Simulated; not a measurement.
# Co2C4N4S4P, a composed functional: a self-consistent calculation at fixed positions

Program: an electronic-structure code (development build), plane waves with its own PAW datasets. The cell is a crystal's, with a point defect. It was generated, and needn't be a real material.

## Input

Lengths are in Å, energies in eV and positions fractional. Keys for the starting density, mixing and convergence are left out.

```yaml
crystal:
  lattice:
    - [0.032088, 7.701517, 0.048968]
    - [5.648199, -1.902561, 0.04721]
    - [1.732699, -0.031726, -5.985052]
  atoms:
    - { symbol: Co, position: [0.003102, 0.000795, 0.999281] }
    - { symbol: Co, position: [0.49495, 0.00506, 0.99669] }
    - { symbol: C, position: [0.379716, 0.528216, 0.79018] }
    - { symbol: C, position: [0.876816, 0.521137, 0.780348] }
    - { symbol: C, position: [0.112731, 0.469797, 0.220087] }
    - { symbol: C, position: [0.613463, 0.46519, 0.231496] }
    - { symbol: "N", position: [0.429275, 0.712155, 0.836094] }
    - { symbol: "N", position: [0.926543, 0.723609, 0.823291] }
    - { symbol: "N", position: [0.067462, 0.270847, 0.184997] }
    - { symbol: "N", position: [0.571899, 0.270389, 0.171565] }
    - { symbol: S, position: [0.298777, 0.239916, 0.73072] }
    - { symbol: S, position: [0.804755, 0.235109, 0.73978] }
    - { symbol: S, position: [0.190304, 0.763842, 0.272795] }
    - { symbol: S, position: [0.693548, 0.76094, 0.271703] }
    - { symbol: P, position: [0.223945, 0.8301, 0.659797] }
kpoints:
  mp_grid: { grid: [3, 4, 3], shift: [0.0, 0.0, 0.5] }
magnetization:
  spin_polarized: false
scf:
  occupations: { method: methfessel_paxton, width: 0.027 }
  lower_state_search: "off"
hamiltonian:
  pseudopotentials: { kind: paw }
  xc: { exchange: r2scan, correlation: pbesol }
total_charge: -2
basis:
  ecutwfc: 500
```

## Result

- Free energy: -17198.7887 eV per cell, -1146.5859 eV per atom (its zero depends on the PAW datasets)
- Energy extrapolated to zero smearing: -17198.7884 eV per cell
- Valence electrons: 101
- k-points at the start of the run: 19
- Spin: not polarised

Electrons near each atom are the smooth valence density's integral over a sphere (radii in Å: Co 1.39, C 1.06, N 1.02, S 1.32, P 1.39). The spheres may overlap, only waves up to 11 Å⁻¹ are summed, and the values aren't ionic charges.

| Atom | Electrons |
|---|---|
| Co 1 | 16.30 |
| Co 2 | 16.33 |
| C 3 | 4.84 |
| C 4 | 4.55 |
| C 5 | 4.59 |
| C 6 | 4.42 |
| N 7 | 5.48 |
| N 8 | 5.22 |
| N 9 | 5.27 |
| N 10 | 5.16 |
| S 11 | 5.61 |
| S 12 | 5.60 |
| S 13 | 5.52 |
| S 14 | 5.50 |
| P 15 | 4.40 |

Long-wave Fourier components of the smooth valence density, as its integral over the cell times exp(-iG·r), in electrons:

| h k l | d, Å | Re | Im |
|---|---|---|---|
| 1 0 0 | 7.287 | 0.94 | -4.74 |
| 0 0 1 | 6.003 | 37.7 | 3.43 |
| 0 1 0 | 5.449 | 17.9 | 2.09 |
| 1 -1 0 | 5.255 | -2.43 | -3.20 |
| 1 0 1 | 4.820 | 2.03 | 1.42 |
| 0 1 1 | 4.712 | 22.6 | -0.94 |
| 1 0 -1 | 4.466 | -3.27 | 0.75 |
| 1 -1 -1 | 4.423 | -0.37 | 2.23 |
| 1 1 0 | 3.812 | 2.65 | -1.18 |
| 2 0 0 | 3.644 | 25.3 | -0.70 |
| 2 -1 0 | 3.618 | 27.2 | 2.03 |
| 1 1 1 | 3.613 | -0.15 | 2.05 |
| 1 -1 1 | 3.608 | 1.87 | -1.31 |
| 0 1 -1 | 3.585 | 27.1 | -2.31 |

This state isn't known to be the ground state.
